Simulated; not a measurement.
# I2Sb2Se4Mn2, r2SCAN: a self-consistent calculation at fixed positions

Program: an electronic-structure code (development build), plane waves with its own PAW datasets. The cell is a slab in vacuum. It was generated, and needn't be a real material.

## Input

Lengths are in Å, energies in eV and positions fractional. Keys for the starting density, mixing and convergence are left out.

```yaml
crystal:
  lattice:
    - [7.075825, 0.0, 0.0]
    - [-0.561696, 10.034403, 0.0]
    - [0.0, 0.0, 20.14330469]
  atoms:
    - { symbol: I, position: [0.712032, 0.925581, 0.43610454] }
    - { symbol: I, position: [0.195462, 0.068776, 0.49321828] }
    - { symbol: Sb, position: [0.565562, 0.312503, 0.42197644] }
    - { symbol: Sb, position: [0.314017, 0.683783, 0.49839121] }
    - { symbol: Se, position: [0.986137, 0.736491, 0.57802356] }
    - { symbol: Se, position: [0.707127, 0.252489, 0.5456584] }
    - { symbol: Se, position: [0.685248, 0.554654, 0.43561771] }
    - { symbol: Se, position: [0.182588, 0.447839, 0.48678534] }
    - { symbol: Mn, position: [0.842155, 0.497958, 0.56038125] }
    - { symbol: Mn, position: [0.854511, 0.00699, 0.56216406] }
kpoints:
  mp_grid: { grid: [3, 2, 1], shift: [0.5, 0.5, 0.0] }
magnetization:
  spin_polarized: false
scf:
  occupations: { method: fermi_dirac, width: 0.0762 }
  lower_state_search: "off"
hamiltonian:
  pseudopotentials: { kind: paw }
  xc: r2scan
efield:
  axis: 3
  dipole_correction: true
basis:
  ecutwfc: 500
```

## Result

- Free energy: -57767.0726 eV per cell, -5776.7073 eV per atom (its zero depends on the PAW datasets)
- Energy extrapolated to zero smearing: -57766.8981 eV per cell
- Valence electrons: 158
- k-points at the start of the run: 3
- Spin: not polarised

Electrons near each atom are the smooth valence density's integral over a sphere (radii in Å: I 1.40, Sb 1.40, Se 1.40, Mn 1.40). The spheres may overlap, only waves up to 11 Å⁻¹ are summed, and the values aren't ionic charges.

| Atom | Electrons |
|---|---|
| I 1 | 15.04 |
| I 2 | 15.03 |
| Sb 3 | 12.83 |
| Sb 4 | 12.83 |
| Se 5 | 14.84 |
| Se 6 | 14.88 |
| Se 7 | 14.88 |
| Se 8 | 14.87 |
| Mn 9 | 13.87 |
| Mn 10 | 13.79 |

Long-wave Fourier components of the smooth valence density, as its integral over the cell times exp(-iG·r), in electrons:

| h k l | d, Å | Re | Im |
|---|---|---|---|
| 0 0 1 | 20.143 | -147 | 1.10 |
| 0 0 2 | 10.072 | 117 | -2.41 |
| 0 1 0 | 10.034 | -12.5 | -0.17 |
| 0 1 1 | 8.982 | 7.40 | 3.40 |
| 0 1 -1 | 8.982 | 15.9 | -1.81 |
| 0 1 2 | 7.109 | -3.04 | -7.06 |
| 0 1 -2 | 7.109 | -15.6 | 2.21 |
| 1 0 0 | 7.065 | 11.3 | 31.5 |
| 0 0 3 | 6.714 | -76.5 | 3.85 |
| 1 0 1 | 6.667 | -11.8 | -5.91 |
| 1 0 -1 | 6.667 | -9.60 | -46.4 |
| 1 -1 0 | 5.935 | -0.35 | -14.5 |
| 1 0 2 | 5.784 | 11.9 | -23.6 |
| 1 0 -2 | 5.784 | 5.87 | 46.6 |

This state isn't known to be the ground state.
